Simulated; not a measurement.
# Nd4Rb4O8, PBE: a self-consistent calculation at fixed positions

Program: an electronic-structure code (development build), plane waves with its own PAW datasets. The cell is a slab in vacuum. It was generated, and needn't be a real material.

## Input

Lengths are in Å, energies in eV and positions fractional. Keys for the starting density, mixing and convergence are left out.

```yaml
crystal:
  lattice:
    - [6.868478, 0.0, 0.0]
    - [-0.936075, 3.575265, 0.0]
    - [0.0, 0.0, 22.040137]
  atoms:
    - { symbol: Nd, position: [0.455461, 0.81685, 0.082068] }
    - { symbol: Nd, position: [0.36425, 0.283575, 0.227035] }
    - { symbol: Nd, position: [0.264647, 0.685136, 0.372473] }
    - { symbol: Nd, position: [0.165051, 0.126491, 0.509978] }
    - { symbol: Rb, position: [0.967861, 0.044438, 0.012233] }
    - { symbol: Rb, position: [0.902741, 0.476866, 0.15657] }
    - { symbol: Rb, position: [0.814604, 0.964988, 0.298502] }
    - { symbol: Rb, position: [0.72178, 0.412118, 0.436546] }
    - { symbol: O, position: [0.662842, 0.381182, 0.052916] }
    - { symbol: O, position: [0.537076, 0.816561, 0.18772] }
    - { symbol: O, position: [0.454937, 0.314857, 0.323431] }
    - { symbol: O, position: [0.349621, 0.72374, 0.47229] }
    - { symbol: O, position: [0.268972, 0.160656, 0.122515] }
    - { symbol: O, position: [0.175047, 0.588832, 0.273232] }
    - { symbol: O, position: [0.109606, 0.139547, 0.404666] }
    - { symbol: O, position: [0.996742, 0.564451, 0.537499] }
kpoints:
  mp_grid: { grid: [3, 5, 1], shift: [0.5, 0.5, 0.0] }
magnetization:
  spin_polarized: false
scf:
  occupations: { method: fermi_dirac }
  lower_state_search: "off"
hamiltonian:
  pseudopotentials: { kind: paw }
  xc: pbe
basis:
  ecutwfc: 420
```

## Result

- Free energy: -46944.1988 eV per cell, -2934.0124 eV per atom (its zero depends on the PAW datasets)
- Energy extrapolated to zero smearing: -46943.0392 eV per cell
- Valence electrons: 140
- k-points at the start of the run: 8
- Spin: not polarised

Electrons near each atom are the smooth valence density's integral over a sphere (radii in Å: Nd 1.40, Rb 1.40, O 0.95). The spheres may overlap, only waves up to 11 Å⁻¹ are summed, and the values aren't ionic charges.

| Atom | Electrons |
|---|---|
| Nd 1 | 11.63 |
| Nd 2 | 11.77 |
| Nd 3 | 11.78 |
| Nd 4 | 11.68 |
| Rb 5 | 7.47 |
| Rb 6 | 7.49 |
| Rb 7 | 7.49 |
| Rb 8 | 7.48 |
| O 9 | 5.57 |
| O 10 | 5.64 |
| O 11 | 5.63 |
| O 12 | 5.63 |
| O 13 | 5.62 |
| O 14 | 5.65 |
| O 15 | 5.69 |
| O 16 | 5.59 |

Long-wave Fourier components of the smooth valence density, as its integral over the cell times exp(-iG·r), in electrons:

| h k l | d, Å | Re | Im |
|---|---|---|---|
| 0 0 1 | 22.040 | -14.4 | -75.2 |
| 0 0 2 | 11.020 | 15.1 | -4.31 |
| 0 0 3 | 7.347 | -10.6 | -18.0 |
| 1 0 0 | 6.644 | -4.59 | -28.3 |
| 1 0 1 | 6.362 | -30.3 | 33.8 |
| 1 0 -1 | 6.362 | 1.11 | 4.15 |
| 1 0 2 | 5.690 | 20.8 | 6.65 |
| 1 0 -2 | 5.690 | 8.02 | -6.95 |
| 0 0 4 | 5.510 | 10.0 | -9.75 |
| 1 0 3 | 4.928 | 0.00 | 17.5 |
| 1 0 -3 | 4.928 | -1.15 | 0.16 |
| 0 0 5 | 4.408 | -8.87 | -4.38 |
| 1 0 4 | 4.241 | 8.92 | -1.27 |
| 1 0 -4 | 4.241 | 7.97 | 0.04 |

This state isn't known to be the ground state.
